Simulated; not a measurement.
# P2Li6, PBEsol: a self-consistent calculation at fixed positions

Program: an electronic-structure code (development build), plane waves with its own PAW datasets. The cell is a known structure type with other elements put in, at an estimated volume. It was generated, and needn't be a real material.

## Input

Lengths are in Å, energies in eV and positions fractional. Keys for the starting density, mixing and convergence are left out.

```yaml
crystal:
  lattice:
    - [2.157368, 3.736667, 0.0]
    - [-2.157368, 3.736667, 0.0]
    - [0.0, 0.0, 7.681351]
  atoms:
    - { symbol: P, position: [0.3333, 0.3334, 0.25] }
    - { symbol: P, position: [0.6666, 0.6667, 0.75] }
    - { symbol: Li, position: [0.0, 0.0, 0.25] }
    - { symbol: Li, position: [0.0, 0.0, 0.75] }
    - { symbol: Li, position: [0.3333, 0.3334, 0.597] }
    - { symbol: Li, position: [0.6666, 0.6667, 0.097] }
    - { symbol: Li, position: [0.3333, 0.3334, 0.903] }
    - { symbol: Li, position: [0.6667, 0.6667, 0.403] }
kpoints:
  mp_grid: { grid: [5, 5, 3], shift: [0.0, 0.0, 0.0] }
magnetization:
  spin_polarized: false
scf:
  occupations: { method: fermi_dirac, width: 0.1291 }
  lower_state_search: "off"
hamiltonian:
  pseudopotentials: { kind: paw }
  xc: pbesol
basis:
  ecutwfc: 420
```

## Result

- Free energy: -2703.5271 eV per cell, -337.9409 eV per atom (its zero depends on the PAW datasets)
- Energy extrapolated to zero smearing: -2703.5262 eV per cell
- Valence electrons: 28
- k-points at the start of the run: 38
- Spin: not polarised

Electrons near each atom are the smooth valence density's integral over a sphere (radii in Å: P 1.39, Li 1.40). The spheres may overlap, only waves up to 11 Å⁻¹ are summed, and the values aren't ionic charges.

| Atom | Electrons |
|---|---|
| P 1 | 4.44 |
| P 2 | 4.44 |
| Li 3 | 2.89 |
| Li 4 | 2.89 |
| Li 5 | 2.72 |
| Li 6 | 2.72 |
| Li 7 | 2.72 |
| Li 8 | 2.72 |

Long-wave Fourier components of the smooth valence density, as its integral over the cell times exp(-iG·r), in electrons:

| h k l | d, Å | Re | Im |
|---|---|---|---|
| 0 0 2 | 3.841 | -7.11 | 0.00 |
| 0 1 0 | 3.737 | -2.78 | 0.00 |
| 1 0 0 | 3.737 | -2.78 | 0.00 |
| 1 1 0 | 3.737 | -2.78 | 0.00 |
| 0 1 1 | 3.360 | -0.09 | 0.00 |
| 0 1 -1 | 3.360 | 0.09 | 0.00 |
| 1 0 1 | 3.360 | -0.09 | 0.00 |
| 1 0 -1 | 3.360 | 0.09 | 0.00 |
| 1 1 1 | 3.360 | 0.09 | 0.00 |
| 1 1 -1 | 3.360 | -0.09 | 0.00 |
| 0 1 2 | 2.678 | -3.42 | 0.00 |
| 0 1 -2 | 2.678 | -3.42 | 0.00 |
| 1 0 2 | 2.678 | -3.42 | 0.00 |
| 1 0 -2 | 2.678 | -3.42 | 0.00 |

This state isn't known to be the ground state.
